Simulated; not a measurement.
# MnSe, a composed functional: a self-consistent calculation at fixed positions

Program: an electronic-structure code (development build), plane waves with its own PAW datasets. The cell is a known structure type with other elements put in, at an estimated volume. It was generated, and needn't be a real material.

## Input

Lengths are in Å, energies in eV and positions fractional. Keys for the starting density, mixing and convergence are left out.

```yaml
crystal:
  lattice:
    - [0.0, 2.86463, 2.86463]
    - [2.86463, 0.0, 2.86463]
    - [2.86463, 2.86463, 0.0]
  atoms:
    - { symbol: Mn, position: [0.25, 0.25, 0.25], spin: 4.5 }
    - { symbol: Se, position: [0.0, 0.0, 0.0] }
kpoints:
  mp_grid: { grid: [5, 5, 5], shift: [0, 0, 0] }
magnetization:
  spin_polarized: true
scf:
  occupations: { method: fermi_dirac, width: 0.0412 }
hamiltonian:
  pseudopotentials: { kind: paw }
  xc:
    exchange: pbe
    correlation: pbe
    exx: { coeff: 0.48, omega: 0.292 }
basis:
  ecutwfc: 420
```

## Result

- Free energy: -9372.4612 eV per cell, -4686.2306 eV per atom (its zero depends on the PAW datasets)
- Energy extrapolated to zero smearing: -9372.4612 eV per cell
- Valence electrons: 31
- k-points at the start of the run: 10
- Spin: collinear
- Total spin moment of the cell: about 5.0 μB

Electrons near each atom are the smooth valence density's integral over a sphere (radii in Å: Mn 1.40, Se 1.40). The spheres may overlap, only waves up to 11 Å⁻¹ are summed, and the values aren't ionic charges. The spin moments are the program's own, from other spheres that don't overlap.

| Atom | Electrons | Spin moment, μB |
|---|---|---|
| Mn 1 | 14.05 | 4.48 |
| Se 2 | 15.36 | 0.03 |

Long-wave Fourier components of the smooth valence density, as its integral over the cell times exp(-iG·r), in electrons:

| h k l | d, Å | Re | Im |
|---|---|---|---|
| 0 0 1 | 3.308 | 11.7 | -10.8 |
| 0 1 0 | 3.308 | 11.7 | -10.8 |
| 1 0 0 | 3.308 | 11.7 | -10.8 |
| 1 1 1 | 3.308 | 11.7 | 10.8 |
| 0 1 1 | 2.865 | 0.56 | 0.00 |
| 1 0 1 | 2.865 | 0.56 | 0.00 |
| 1 1 0 | 2.865 | 0.56 | 0.00 |
| 0 1 -1 | 2.026 | 15.5 | 0.00 |
| 1 0 -1 | 2.026 | 15.5 | 0.00 |
| 1 1 2 | 2.026 | 15.5 | 0.00 |
| 1 2 1 | 2.026 | 15.5 | 0.00 |
| 1 -1 0 | 2.026 | 15.5 | 0.00 |
| 2 1 1 | 2.026 | 15.5 | 0.00 |
| 0 1 2 | 1.727 | 6.57 | 6.44 |

This state isn't known to be the ground state.
